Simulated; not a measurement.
# CK2Br6, PBE: a self-consistent calculation at fixed positions

Program: an electronic-structure code (development build), plane waves with its own PAW datasets. The cell is a known structure type with other elements put in, at an estimated volume. It was generated, and needn't be a real material.

## Input

Lengths are in Å, energies in eV and positions fractional. Keys for the starting density, mixing and convergence are left out.

```yaml
crystal:
  lattice:
    - [0.0, 5.030706, 5.030706]
    - [5.030706, 0.0, 5.030706]
    - [5.030706, 5.030706, 0.0]
  atoms:
    - { symbol: C, position: [0.0, 0.0, 0.0] }
    - { symbol: K, position: [0.25, 0.25, 0.25] }
    - { symbol: K, position: [0.75, 0.75, 0.75] }
    - { symbol: Br, position: [0.76, 0.24, 0.24] }
    - { symbol: Br, position: [0.24, 0.76, 0.24] }
    - { symbol: Br, position: [0.24, 0.76, 0.76] }
    - { symbol: Br, position: [0.76, 0.24, 0.76] }
    - { symbol: Br, position: [0.24, 0.24, 0.76] }
    - { symbol: Br, position: [0.76, 0.76, 0.24] }
kpoints:
  mp_grid: { grid: [3, 3, 3], shift: [0.0, 0.0, 0.0] }
magnetization:
  spin_polarized: false
scf:
  occupations: { method: fermi_dirac }
  lower_state_search: "off"
hamiltonian:
  pseudopotentials: { kind: paw }
  xc: pbe
basis:
  ecutwfc: 420
```

## Result

- Free energy: -20027.5860 eV per cell, -2225.2873 eV per atom (its zero depends on the PAW datasets)
- Energy extrapolated to zero smearing: -20027.4617 eV per cell
- Valence electrons: 64
- k-points at the start of the run: 4
- Spin: not polarised

Electrons near each atom are the smooth valence density's integral over a sphere (radii in Å: C 1.06, K 1.40, Br 1.40). The spheres may overlap, only waves up to 11 Å⁻¹ are summed, and the values aren't ionic charges.

| Atom | Electrons |
|---|---|
| C 1 | 3.07 |
| K 2 | 7.80 |
| K 3 | 7.80 |
| Br 4 | 5.96 |
| Br 5 | 5.96 |
| Br 6 | 5.96 |
| Br 7 | 5.96 |
| Br 8 | 5.96 |
| Br 9 | 5.96 |

Long-wave Fourier components of the smooth valence density, as its integral over the cell times exp(-iG·r), in electrons:

| h k l | d, Å | Re | Im |
|---|---|---|---|
| 0 0 1 | 5.809 | 5.40 | 0.00 |
| 0 1 0 | 5.809 | 5.40 | 0.00 |
| 1 0 0 | 5.809 | 5.40 | 0.00 |
| 1 1 1 | 5.809 | 5.40 | 0.00 |
| 0 1 1 | 5.031 | -0.54 | 0.00 |
| 1 0 1 | 5.031 | -0.54 | 0.00 |
| 1 1 0 | 5.031 | -0.54 | 0.00 |
| 1 2 1 | 3.557 | 6.56 | 0.00 |
| 2 1 1 | 3.557 | 6.56 | 0.00 |
| 0 1 -1 | 3.557 | 6.56 | 0.00 |
| 1 0 -1 | 3.557 | 6.56 | 0.00 |
| 1 1 2 | 3.557 | 6.56 | 0.00 |
| 1 -1 0 | 3.557 | 6.56 | 0.00 |
| 0 1 2 | 3.034 | 1.77 | 0.00 |

This state isn't known to be the ground state.
